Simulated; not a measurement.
# Bi2O4Br2Sr2, PBE with spin-orbit coupling: a self-consistent calculation at fixed positions

Program: an electronic-structure code (development build), plane waves with its own PAW datasets. The cell is strained, with displaced atoms. It was generated, and needn't be a real material.

## Input

Lengths are in Å, energies in eV and positions fractional. Keys for the starting density, mixing and convergence are left out.

```yaml
crystal:
  lattice:
    - [5.783259, 0.1737, -0.106291]
    - [2.698513, -6.164884, -0.078388]
    - [0.10405, -0.022226, -5.478256]
  atoms:
    - { symbol: Bi, position: [0.098455, 0.855873, 0.75669] }
    - { symbol: Bi, position: [0.89148, 0.168535, 0.267178] }
    - { symbol: O, position: [0.25754, 0.002177, 0.015092] }
    - { symbol: O, position: [0.76781, 0.01035, 0.480558] }
    - { symbol: O, position: [0.737783, 0.998948, 0.993057] }
    - { symbol: O, position: [0.245548, 0.003956, 0.493447] }
    - { symbol: Br, position: [0.762681, 0.511221, 0.75328] }
    - { symbol: Br, position: [0.265494, 0.489857, 0.268698] }
    - { symbol: Sr, position: [0.398754, 0.207886, 0.744872] }
    - { symbol: Sr, position: [0.592375, 0.801237, 0.236628] }
kpoints:
  mp_grid: { grid: [4, 3, 4], shift: [0.5, 0.0, 0.5] }
magnetization:
  noncollinear: true
  spin_orbit: true
scf:
  occupations: { method: fermi_dirac, width: 0.0213 }
hamiltonian:
  pseudopotentials: { kind: paw_fr }
  xc: pbe
basis:
  ecutwfc: 420
```

## Result

- Free energy: -39810.1314 eV per cell, -3981.0131 eV per atom (its zero depends on the PAW datasets)
- Energy extrapolated to zero smearing: -39810.1314 eV per cell
- Valence electrons: 88
- k-points at the start of the run: 24
- Spin: spinor wavefunctions, with every site's spin moment under 0.01 μB

Electrons near each atom are the smooth valence density's integral over a sphere (radii in Å: Bi 1.40, O 0.95, Br 1.40, Sr 1.40). The spheres may overlap, only waves up to 11 Å⁻¹ are summed, and the values aren't ionic charges.

| Atom | Electrons |
|---|---|
| Bi 1 | 12.90 |
| Bi 2 | 13.12 |
| O 3 | 5.69 |
| O 4 | 5.82 |
| O 5 | 5.68 |
| O 6 | 5.72 |
| Br 7 | 6.11 |
| Br 8 | 6.12 |
| Sr 9 | 8.19 |
| Sr 10 | 8.26 |

Long-wave Fourier components of the smooth valence density, as the integral over the cell of the density times exp(-iG·r), in electrons:

| h k l | d, Å | Re | Im |
|---|---|---|---|
| 0 1 0 | 6.243 | 29.7 | -1.70 |
| 0 0 1 | 5.475 | -0.83 | -1.12 |
| 1 0 0 | 5.366 | 6.45 | 0.21 |
| 1 1 0 | 5.121 | 9.86 | -1.03 |
| 0 1 1 | 4.136 | -5.17 | 2.30 |
| 0 1 -1 | 4.096 | 5.85 | 2.58 |
| 1 0 1 | 3.893 | 8.05 | 1.46 |
| 1 1 1 | 3.812 | -8.38 | -0.91 |
| 1 0 -1 | 3.774 | -11.9 | -1.05 |
| 1 1 -1 | 3.672 | 3.46 | 0.14 |
| 1 -1 0 | 3.478 | 2.63 | 0.00 |
| 1 2 0 | 3.282 | 8.89 | -0.81 |
| 0 2 0 | 3.122 | 10.1 | 0.54 |
| 1 -1 1 | 2.955 | 28.7 | 0.67 |

This state isn't known to be the ground state.
